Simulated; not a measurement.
# Ir2B2Sr, PBE: a self-consistent calculation at fixed positions

Program: an electronic-structure code (development build), plane waves with its own PAW datasets. The cell is a known structure type with other elements put in, then strained and with its atoms displaced. It was generated, and needn't be a real material.

## Input

Lengths are in Å, energies in eV and positions fractional. Keys for the starting density, mixing and convergence are left out.

```yaml
crystal:
  lattice:
    - [0.004631, 3.941369, -0.040523]
    - [3.872152, 0.004631, 0.011626]
    - [1.92154, 2.031736, -5.638412]
  atoms:
    - { symbol: Ir, position: [0.739393, 0.234586, 0.506585] }
    - { symbol: Ir, position: [0.258622, 0.73284, 0.482912] }
    - { symbol: B, position: [0.375154, 0.381943, 0.254627] }
    - { symbol: B, position: [0.638846, 0.6273, 0.754467] }
    - { symbol: Sr, position: [0.975796, 0.000698, 0.002406] }
kpoints:
  mp_grid: { grid: [5, 5, 3], shift: [0.5, 0.5, 0.5] }
magnetization:
  spin_polarized: false
scf:
  occupations: { method: fermi_dirac }
  lower_state_search: "off"
hamiltonian:
  pseudopotentials: { kind: paw }
  xc: pbe
basis:
  ecutwfc: 420
```

## Result

- Free energy: -27726.6828 eV per cell, -5545.3366 eV per atom (its zero depends on the PAW datasets)
- Energy extrapolated to zero smearing: -27726.6332 eV per cell
- Valence electrons: 50
- k-points at the start of the run: 38
- Spin: not polarised

Electrons near each atom are the smooth valence density's integral over a sphere (radii in Å: Ir 1.40, B 1.15, Sr 1.40). The spheres may overlap, only waves up to 11 Å⁻¹ are summed, and the values aren't ionic charges.

| Atom | Electrons |
|---|---|
| Ir 1 | 15.90 |
| Ir 2 | 15.93 |
| B 3 | 2.54 |
| B 4 | 2.44 |
| Sr 5 | 8.07 |

Long-wave Fourier components of the smooth valence density, as its integral over the cell times exp(-iG·r), in electrons:

| h k l | d, Å | Re | Im |
|---|---|---|---|
| 0 0 1 | 5.623 | -21.1 | -1.07 |
| 1 0 1 | 3.743 | 2.80 | 0.98 |
| 1 0 0 | 3.695 | 1.87 | 0.98 |
| 0 1 0 | 3.668 | 3.12 | 0.03 |
| 0 1 1 | 3.654 | 5.18 | 0.28 |
| 0 0 2 | 2.812 | 20.0 | 1.23 |
| 1 1 1 | 2.765 | -11.6 | -2.29 |
| 1 -1 0 | 2.759 | -11.6 | 2.38 |
| 1 0 2 | 2.745 | 7.15 | 0.48 |
| 0 1 -1 | 2.701 | 4.26 | -0.05 |
| 1 0 -1 | 2.688 | 7.85 | 0.58 |
| 0 1 2 | 2.685 | 2.78 | -0.72 |
| 1 -1 1 | 2.495 | 19.7 | -0.53 |
| 1 1 2 | 2.492 | 19.3 | 3.19 |

This state isn't known to be the ground state.
